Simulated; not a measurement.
# As4Te6, LDA: a self-consistent calculation at fixed positions

Program: an electronic-structure code (development build), plane waves with its own PAW datasets. The cell matches entry 9017481 of the Crystallography Open Database, at 0.994 times its volume per atom.

## Input

Lengths are in Å, energies in eV and positions fractional. Keys for the starting density, mixing and convergence are left out.

```yaml
crystal:
  lattice:
    - [7.16697499, 2.00828977, 0.0]
    - [7.16697499, -2.00828977, 0.0]
    - [0.88409656, 0.0, -9.82862504]
  atoms:
    - { symbol: As, position: [0.61211, 0.61211, 0.55831] }
    - { symbol: As, position: [0.38789, 0.38789, 0.44169] }
    - { symbol: As, position: [0.20338, 0.20338, 0.85871] }
    - { symbol: As, position: [0.79662, 0.79662, 0.14129] }
    - { symbol: Te, position: [0.02929, 0.02929, 0.71286] }
    - { symbol: Te, position: [0.97071, 0.97071, 0.28714] }
    - { symbol: Te, position: [0.77848, 0.77848, 0.66021] }
    - { symbol: Te, position: [0.22152, 0.22152, 0.33979] }
    - { symbol: Te, position: [0.37395, 0.37395, 0.9647] }
    - { symbol: Te, position: [0.62605, 0.62605, 0.0353] }
kpoints:
  mp_grid: { grid: [5, 5, 2], shift: [0.5, 0.5, 0.0] }
magnetization:
  spin_polarized: false
scf:
  occupations: { method: fermi_dirac, width: 0.0173 }
  lower_state_search: "off"
hamiltonian:
  pseudopotentials: { kind: paw }
  xc: lda
basis:
  ecutwfc: 420
```

## Result

- Free energy: -60057.8554 eV per cell, -6005.7855 eV per atom (its zero depends on the PAW datasets)
- Energy extrapolated to zero smearing: -60057.8554 eV per cell
- Valence electrons: 156
- k-points at the start of the run: 18
- Spin: not polarised

Electrons near each atom are the smooth valence density's integral over a sphere (radii in Å: As 1.40, Te 1.40). The spheres may overlap, only waves up to 11 Å⁻¹ are summed, and the values aren't ionic charges.

| Atom | Electrons |
|---|---|
| As 1 | 13.83 |
| As 2 | 13.83 |
| As 3 | 13.84 |
| As 4 | 13.84 |
| Te 5 | 14.04 |
| Te 6 | 14.04 |
| Te 7 | 14.07 |
| Te 8 | 14.07 |
| Te 9 | 14.06 |
| Te 10 | 14.06 |

Long-wave Fourier components of the smooth valence density, as its integral over the cell times exp(-iG·r), in electrons:

| h k l | d, Å | Re | Im |
|---|---|---|---|
| 0 0 1 | 9.829 | -2.34 | 0.00 |
| 1 1 0 | 7.138 | -19.0 | 0.00 |
| 1 1 1 | 6.039 | 5.72 | 0.00 |
| 1 1 -1 | 5.544 | -26.3 | 0.00 |
| 0 0 2 | 4.914 | 2.95 | 0.00 |
| 1 1 2 | 4.229 | -12.8 | 0.00 |
| 1 1 -2 | 3.888 | 5.54 | 0.00 |
| 1 0 0 | 3.866 | -0.48 | 0.00 |
| 0 1 0 | 3.866 | -0.48 | 0.00 |
| 1 0 1 | 3.628 | -1.28 | 0.00 |
| 0 1 1 | 3.628 | -1.28 | 0.00 |
| 2 2 0 | 3.569 | -1.74 | 0.00 |
| 1 0 -1 | 3.569 | -2.54 | 0.00 |
| 0 1 -1 | 3.569 | -2.54 | 0.00 |

This state isn't known to be the ground state.
